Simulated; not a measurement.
# HgIO6H3AlSn, PBE: a self-consistent calculation at fixed positions

Program: an electronic-structure code (development build), plane waves with its own PAW datasets. The cell is a stack of two films. It was generated, and needn't be a real material.

## Input

Lengths are in Å, energies in eV and positions fractional. Keys for the starting density, mixing and convergence are left out.

```yaml
crystal:
  lattice:
    - [4.605027, -0.0081, 0.01469]
    - [2.044706, -3.879114, 0.007827]
    - [0.029658, -0.003203, 9.285913]
  atoms:
    - { symbol: Hg, position: [0.970758, 0.559795, 0.59552] }
    - { symbol: I, position: [0.283347, 0.046436, 0.242841] }
    - { symbol: O, position: [0.291781, 0.318237, 0.416347] }
    - { symbol: O, position: [0.576288, 0.04709, 0.132054] }
    - { symbol: O, position: [0.963906, 0.038612, 0.3717] }
    - { symbol: H, position: [0.981233, 0.230417, 0.391943] }
    - { symbol: O, position: [0.234495, 0.773701, 0.082478] }
    - { symbol: O, position: [0.007309, 0.386828, 0.103375] }
    - { symbol: H, position: [0.018603, 0.462066, 0.22279] }
    - { symbol: O, position: [0.519096, 0.708154, 0.39029] }
    - { symbol: H, position: [0.476215, 0.7552, 0.517362] }
    - { symbol: Al, position: [0.882806, 0.91109, 0.784796] }
    - { symbol: Sn, position: [0.223623, 0.236402, 0.849548] }
kpoints:
  mp_grid: { grid: [5, 5, 2], shift: [0.0, 0.0, 0.0] }
magnetization:
  spin_polarized: false
scf:
  occupations: { method: fermi_dirac }
  lower_state_search: "off"
hamiltonian:
  pseudopotentials: { kind: paw }
  xc: pbe
basis:
  ecutwfc: 420
```

## Result

- Free energy: -31318.7017 eV per cell, -2409.1309 eV per atom (its zero depends on the PAW datasets)
- Energy extrapolated to zero smearing: -31318.6123 eV per cell
- Valence electrons: 93
- k-points at the start of the run: 26
- Spin: not polarised

Electrons near each atom are the smooth valence density's integral over a sphere (radii in Å: Hg 1.40, I 1.40, O 0.95, H 0.66, Al 1.40, Sn 1.40). The spheres may overlap, only waves up to 11 Å⁻¹ are summed, and the values aren't ionic charges.

| Atom | Electrons |
|---|---|
| Hg 1 | 18.80 |
| I 2 | 16.84 |
| O 3 | 5.64 |
| O 4 | 5.81 |
| O 5 | 5.97 |
| H 6 | 1.34 |
| O 7 | 5.49 |
| O 8 | 5.69 |
| H 9 | 0.81 |
| O 10 | 5.73 |
| H 11 | 0.64 |
| Al 12 | 2.32 |
| Sn 13 | 12.24 |

Long-wave Fourier components of the smooth valence density, as its integral over the cell times exp(-iG·r), in electrons:

| h k l | d, Å | Re | Im |
|---|---|---|---|
| 0 0 1 | 9.286 | -8.04 | -15.2 |
| 0 0 2 | 4.643 | -4.55 | -4.88 |
| 1 0 0 | 4.070 | 15.2 | -24.3 |
| 0 1 0 | 3.876 | 1.93 | -7.94 |
| 1 1 0 | 3.845 | -30.2 | -11.7 |
| 1 0 1 | 3.735 | -15.4 | 3.73 |
| 1 0 -1 | 3.720 | 0.11 | -19.7 |
| 0 1 1 | 3.577 | 11.5 | -27.6 |
| 0 1 -1 | 3.576 | 12.5 | 11.3 |
| 1 1 1 | 3.560 | -7.57 | -10.8 |
| 1 1 -1 | 3.546 | 15.4 | 6.71 |
| 0 0 3 | 3.095 | -6.84 | 1.03 |
| 1 0 2 | 3.069 | 14.0 | -3.08 |
| 1 0 -2 | 3.053 | -4.30 | 19.3 |

This state isn't known to be the ground state.
